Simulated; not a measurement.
# B4Er2C4, r2SCAN: a self-consistent calculation at fixed positions

Program: an electronic-structure code (development build), plane waves with its own PAW datasets. The cell is strained, with displaced atoms. It was generated, and needn't be a real material.

## Input

Lengths are in Å, energies in eV and positions fractional. Keys for the starting density, mixing and convergence are left out.

```yaml
crystal:
  lattice:
    - [5.332, -0.00333, 0.001445]
    - [-0.00333, 5.314732, 0.000515]
    - [0.00095, 0.000338, 3.482183]
  atoms:
    - { symbol: B, position: [0.357226, 0.84446, 0.469734] }
    - { symbol: B, position: [0.164521, 0.369157, 0.467658] }
    - { symbol: B, position: [0.657683, 0.149807, 0.499243] }
    - { symbol: B, position: [0.871016, 0.625361, 0.516165] }
    - { symbol: Er, position: [0.989885, 0.99511, 0.987944] }
    - { symbol: Er, position: [0.519603, 0.491532, 0.945097] }
    - { symbol: C, position: [0.168775, 0.680049, 0.496368] }
    - { symbol: C, position: [0.347316, 0.166152, 0.499597] }
    - { symbol: C, position: [0.824316, 0.328455, 0.467368] }
    - { symbol: C, position: [0.67418, 0.832107, 0.513423] }
kpoints:
  mp_grid: { grid: [4, 4, 5], shift: [0.5, 0.0, 0.0] }
magnetization:
  spin_polarized: false
scf:
  occupations: { method: fermi_dirac }
  lower_state_search: standard
hamiltonian:
  pseudopotentials: { kind: paw }
  xc: r2scan
basis:
  ecutwfc: 500
```

## Result

- Free energy: -25829.1498 eV per cell, -2582.9150 eV per atom (its zero depends on the PAW datasets)
- Energy extrapolated to zero smearing: -25828.8097 eV per cell
- Valence electrons: 72
- k-points at the start of the run: 40
- Spin: not polarised

Electrons near each atom are the smooth valence density's integral over a sphere (radii in Å: B 1.15, Er 1.40, C 1.06). The spheres may overlap, only waves up to 11 Å⁻¹ are summed, and the values aren't ionic charges.

| Atom | Electrons |
|---|---|
| B 1 | 3.94 |
| B 2 | 3.61 |
| B 3 | 4.17 |
| B 4 | 3.83 |
| Er 5 | 20.14 |
| Er 6 | 20.22 |
| C 7 | 4.53 |
| C 8 | 4.28 |
| C 9 | 4.51 |
| C 10 | 4.23 |

Long-wave Fourier components of the smooth valence density, as its integral over the cell times exp(-iG·r), in electrons:

| h k l | d, Å | Re | Im |
|---|---|---|---|
| 1 0 0 | 5.332 | -0.19 | 3.66 |
| 0 1 0 | 5.315 | -0.18 | -0.33 |
| 1 -1 0 | 3.767 | 26.7 | -2.72 |
| 1 1 0 | 3.762 | 28.1 | 1.07 |
| 0 0 1 | 3.482 | 13.1 | 5.74 |
| 1 0 1 | 2.916 | 0.10 | -1.54 |
| 1 0 -1 | 2.915 | 2.08 | 6.42 |
| 0 1 1 | 2.913 | 0.43 | -3.83 |
| 0 1 -1 | 2.912 | 1.29 | 3.11 |
| 2 0 0 | 2.666 | 20.3 | -1.18 |
| 0 2 0 | 2.657 | 20.8 | 2.29 |
| 1 -1 1 | 2.557 | 29.7 | 4.58 |
| 1 -1 -1 | 2.557 | 27.9 | -7.41 |
| 1 1 1 | 2.556 | 27.7 | 4.84 |

This state isn't known to be the ground state.
